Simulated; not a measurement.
# SePd, PBE: a self-consistent calculation at fixed positions

Program: an electronic-structure code (development build), plane waves with its own PAW datasets. The cell is a known structure type with other elements put in, at an estimated volume. It was generated, and needn't be a real material.

## Input

Lengths are in Å, energies in eV and positions fractional. Keys for the starting density, mixing and convergence are left out.

```yaml
crystal:
  lattice:
    - [3.419998, 0.0, 0.0]
    - [0.0, 3.419998, 0.0]
    - [0.0, 0.0, 3.419998]
  atoms:
    - { symbol: Se, position: [0.5, 0.5, 0.5] }
    - { symbol: Pd, position: [0.0, 0.0, 0.0] }
kpoints:
  mp_grid: { grid: [5, 5, 5], shift: [0.5, 0.5, 0.5] }
magnetization:
  spin_polarized: false
scf:
  occupations: { method: fermi_dirac }
  lower_state_search: "off"
hamiltonian:
  pseudopotentials: { kind: paw }
  xc: pbe
basis:
  ecutwfc: 420
```

## Result

- Free energy: -12441.7796 eV per cell, -6220.8898 eV per atom (its zero depends on the PAW datasets)
- Energy extrapolated to zero smearing: -12441.7589 eV per cell
- Valence electrons: 34
- k-points at the start of the run: 10
- Spin: not polarised

Electrons near each atom are the smooth valence density's integral over a sphere (radii in Å: Se 1.40, Pd 1.40). The spheres may overlap, only waves up to 11 Å⁻¹ are summed, and the values aren't ionic charges.

| Atom | Electrons |
|---|---|
| Se 1 | 14.71 |
| Pd 2 | 16.90 |

Long-wave Fourier components of the smooth valence density, as the integral over the cell of the density times exp(-iG·r), in electrons:

| h k l | d, Å | Re | Im |
|---|---|---|---|
| 0 0 1 | 3.420 | 1.10 | 0.00 |
| 0 1 0 | 3.420 | 1.10 | 0.00 |
| 1 0 0 | 3.420 | 1.10 | 0.00 |
| 0 1 1 | 2.418 | 18.7 | 0.00 |
| 0 1 -1 | 2.418 | 18.7 | 0.00 |
| 1 0 1 | 2.418 | 18.7 | 0.00 |
| 1 0 -1 | 2.418 | 18.7 | 0.00 |
| 1 1 0 | 2.418 | 18.7 | 0.00 |
| 1 -1 0 | 2.418 | 18.7 | 0.00 |
| 1 1 1 | 1.974 | -0.38 | 0.00 |
| 1 1 -1 | 1.974 | -0.38 | 0.00 |
| 1 -1 1 | 1.974 | -0.38 | 0.00 |
| 1 -1 -1 | 1.974 | -0.38 | 0.00 |
| 0 0 2 | 1.710 | 12.3 | 0.00 |

This state isn't known to be the ground state.
